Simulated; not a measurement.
# Zr6Ga4, r2SCAN: a self-consistent calculation at fixed positions

Program: an electronic-structure code (development build), plane waves with its own PAW datasets. The cell is a known structure type with other elements put in, then strained and with its atoms displaced. It was generated, and needn't be a real material.

## Input

Lengths are in Å, energies in eV and positions fractional. Keys for the starting density, mixing and convergence are left out.

```yaml
crystal:
  lattice:
    - [6.987571, 0.009865, 0.003464]
    - [0.009865, 6.932981, -0.016362]
    - [0.001827, -0.008631, 3.669533]
  atoms:
    - { symbol: Zr, position: [0.994011, 0.993629, 0.031701] }
    - { symbol: Zr, position: [0.477332, 0.504099, 0.032354] }
    - { symbol: Zr, position: [0.16945, 0.710115, 0.453377] }
    - { symbol: Zr, position: [0.334524, 0.180646, 0.507985] }
    - { symbol: Zr, position: [0.816899, 0.323054, 0.503192] }
    - { symbol: Zr, position: [0.693331, 0.841206, 0.470061] }
    - { symbol: Ga, position: [0.416701, 0.874026, 0.96544] }
    - { symbol: Ga, position: [0.118446, 0.411453, 0.942453] }
    - { symbol: Ga, position: [0.627441, 0.11476, 0.958034] }
    - { symbol: Ga, position: [0.891797, 0.590138, 0.968361] }
kpoints:
  mp_grid: { grid: [3, 3, 5], shift: [0.5, 0.5, 0.0] }
magnetization:
  spin_polarized: false
scf:
  occupations: { method: fermi_dirac, width: 0.0254 }
  lower_state_search: "off"
hamiltonian:
  pseudopotentials: { kind: paw }
  xc: r2scan
basis:
  ecutwfc: 500
```

## Result

- Free energy: -40333.7198 eV per cell, -4033.3720 eV per atom (its zero depends on the PAW datasets)
- Energy extrapolated to zero smearing: -40333.7135 eV per cell
- Valence electrons: 124
- k-points at the start of the run: 23
- Spin: not polarised

Electrons near each atom are the smooth valence density's integral over a sphere (radii in Å: Zr 1.40, Ga 1.40). The spheres may overlap, only waves up to 11 Å⁻¹ are summed, and the values aren't ionic charges.

| Atom | Electrons |
|---|---|
| Zr 1 | 10.20 |
| Zr 2 | 10.16 |
| Zr 3 | 10.21 |
| Zr 4 | 10.08 |
| Zr 5 | 10.19 |
| Zr 6 | 10.23 |
| Ga 7 | 12.80 |
| Ga 8 | 12.94 |
| Ga 9 | 12.89 |
| Ga 10 | 12.95 |

Long-wave Fourier components of the smooth valence density, as its integral over the cell times exp(-iG·r), in electrons:

| h k l | d, Å | Re | Im |
|---|---|---|---|
| 1 0 0 | 6.987 | -0.10 | 2.16 |
| 0 1 0 | 6.933 | -0.04 | 1.47 |
| 1 1 0 | 4.928 | -13.1 | 5.03 |
| 1 -1 0 | 4.915 | -17.9 | 2.72 |
| 0 0 1 | 3.670 | 24.5 | 4.64 |
| 2 0 0 | 3.494 | 4.14 | 1.81 |
| 0 2 0 | 3.466 | 5.91 | 3.40 |
| 1 0 1 | 3.250 | -0.90 | 0.09 |
| 0 1 -1 | 3.250 | -8.16 | 2.82 |
| 1 0 -1 | 3.247 | -0.64 | 0.39 |
| 0 1 1 | 3.237 | 0.55 | 0.33 |
| 2 1 0 | 3.124 | -4.44 | 0.86 |
| 2 -1 0 | 3.116 | 4.20 | -6.94 |
| 1 2 0 | 3.109 | 10.1 | 2.07 |

This state isn't known to be the ground state.
